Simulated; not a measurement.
# CsFe2Sb2, r2SCAN: a self-consistent calculation at fixed positions

Program: an electronic-structure code (development build), plane waves with its own PAW datasets. The cell is disordered. It was generated, and needn't be a real material.

## Input

Lengths are in Å, energies in eV and positions fractional. Keys for the starting density, mixing and convergence are left out.

```yaml
crystal:
  lattice:
    - [4.656605, 0.29125, -0.267222]
    - [-0.654865, 5.468109, 1.427295]
    - [-0.815319, 0.00922, 5.20964]
  atoms:
    - { symbol: Cs, position: [0.665646, 0.449384, 0.078306] }
    - { symbol: Fe, position: [0.929467, 0.175696, 0.702719] }
    - { symbol: Fe, position: [0.434826, 0.997588, 0.79541] }
    - { symbol: Sb, position: [0.375238, 0.917463, 0.300469] }
    - { symbol: Sb, position: [0.024819, 0.65143, 0.593867] }
kpoints:
  mp_grid: { grid: [4, 4, 4], shift: [0.0, 0.0, 0.5] }
magnetization:
  spin_polarized: false
scf:
  occupations: { method: fermi_dirac }
  lower_state_search: "off"
hamiltonian:
  pseudopotentials: { kind: paw }
  xc: r2scan
basis:
  ecutwfc: 500
```

## Result

- Free energy: -27649.5611 eV per cell, -5529.9122 eV per atom (its zero depends on the PAW datasets)
- Energy extrapolated to zero smearing: -27649.4297 eV per cell
- Valence electrons: 71
- k-points at the start of the run: 32
- Spin: not polarised

Electrons near each atom are the smooth valence density's integral over a sphere (radii in Å: Cs 1.40, Fe 1.40, Sb 1.40). The spheres may overlap, only waves up to 11 Å⁻¹ are summed, and the values aren't ionic charges.

| Atom | Electrons |
|---|---|
| Cs 1 | 6.78 |
| Fe 2 | 15.29 |
| Fe 3 | 15.43 |
| Sb 4 | 13.16 |
| Sb 5 | 13.19 |

Long-wave Fourier components of the smooth valence density, as its integral over the cell times exp(-iG·r), in electrons:

| h k l | d, Å | Re | Im |
|---|---|---|---|
| 0 1 0 | 5.481 | 18.4 | 1.79 |
| 0 0 1 | 4.979 | -8.77 | 19.4 |
| 1 0 0 | 4.568 | 0.33 | -4.94 |
| 0 1 1 | 4.279 | 10.9 | 0.82 |
| 1 0 -1 | 3.761 | -10.2 | -9.69 |
| 1 -1 0 | 3.533 | -27.0 | -6.05 |
| 1 1 0 | 3.486 | -5.73 | -15.9 |
| 1 -1 -1 | 3.453 | 13.6 | 4.34 |
| 0 1 -1 | 3.286 | -8.85 | -13.0 |
| 1 0 1 | 3.074 | -17.1 | 14.4 |
| 1 1 1 | 2.873 | -1.63 | -6.88 |
| 1 1 -1 | 2.839 | 2.17 | -2.35 |
| 0 2 0 | 2.741 | 7.77 | -7.64 |
| 0 2 1 | 2.717 | 27.0 | 5.93 |

This state isn't known to be the ground state.
